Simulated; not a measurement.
# Ru2Zn6, r2SCAN: a self-consistent calculation at fixed positions

Program: an electronic-structure code (development build), plane waves with its own PAW datasets. The cell is strained, with displaced atoms. It was generated, and needn't be a real material.

## Input

Lengths are in Å, energies in eV and positions fractional. Keys for the starting density, mixing and convergence are left out.

```yaml
crystal:
  lattice:
    - [0.002669, 3.812147, -0.001906]
    - [3.817432, 0.002669, 0.000474]
    - [1.909073, 1.911341, -7.867954]
  atoms:
    - { symbol: Ru, position: [0.142818, 0.084566, 0.768071] }
    - { symbol: Ru, position: [0.872332, 0.883104, 0.248504] }
    - { symbol: Zn, position: [0.47168, 0.911911, 0.026275] }
    - { symbol: Zn, position: [0.949491, 0.474792, 0.992353] }
    - { symbol: Zn, position: [0.696812, 0.287617, 0.500974] }
    - { symbol: Zn, position: [0.295193, 0.715025, 0.489559] }
    - { symbol: Zn, position: [0.583126, 0.676555, 0.744921] }
    - { symbol: Zn, position: [0.375703, 0.37853, 0.257526] }
kpoints:
  mp_grid: { grid: [5, 5, 3], shift: [0.0, 0.0, 0.0] }
magnetization:
  spin_polarized: false
scf:
  occupations: { method: fermi_dirac }
  lower_state_search: "off"
hamiltonian:
  pseudopotentials: { kind: paw }
  xc: r2scan
basis:
  ecutwfc: 500
```

## Result

- Free energy: -31735.2528 eV per cell, -3966.9066 eV per atom (its zero depends on the PAW datasets)
- Energy extrapolated to zero smearing: -31735.1838 eV per cell
- Valence electrons: 104
- k-points at the start of the run: 38
- Spin: not polarised

Electrons near each atom are the smooth valence density's integral over a sphere (radii in Å: Ru 1.40, Zn 1.40). The spheres may overlap, only waves up to 11 Å⁻¹ are summed, and the values aren't ionic charges.

| Atom | Electrons |
|---|---|
| Ru 1 | 15.17 |
| Ru 2 | 15.18 |
| Zn 3 | 11.56 |
| Zn 4 | 11.50 |
| Zn 5 | 11.55 |
| Zn 6 | 11.57 |
| Zn 7 | 11.61 |
| Zn 8 | 11.54 |

Long-wave Fourier components of the smooth valence density, as the integral over the cell of the density times exp(-iG·r), in electrons:

| h k l | d, Å | Re | Im |
|---|---|---|---|
| 0 0 1 | 7.867 | 0.76 | -2.07 |
| 0 0 2 | 3.934 | -4.82 | 1.70 |
| 0 1 0 | 3.710 | 1.95 | 7.31 |
| 0 1 1 | 3.710 | 4.66 | 5.12 |
| 1 0 1 | 3.706 | 11.8 | 0.37 |
| 1 0 0 | 3.704 | -5.72 | -1.53 |
| 0 1 -1 | 3.087 | 4.63 | 0.57 |
| 0 1 2 | 3.086 | -8.48 | -2.61 |
| 1 0 2 | 3.085 | -1.36 | 7.77 |
| 1 0 -1 | 3.082 | 2.71 | 0.82 |
| 1 1 1 | 2.699 | 3.79 | -9.79 |
| 1 -1 0 | 2.696 | 2.44 | 3.19 |
| 0 0 3 | 2.622 | -2.10 | -3.54 |
| 1 1 2 | 2.554 | 1.40 | -5.95 |

This state isn't known to be the ground state.
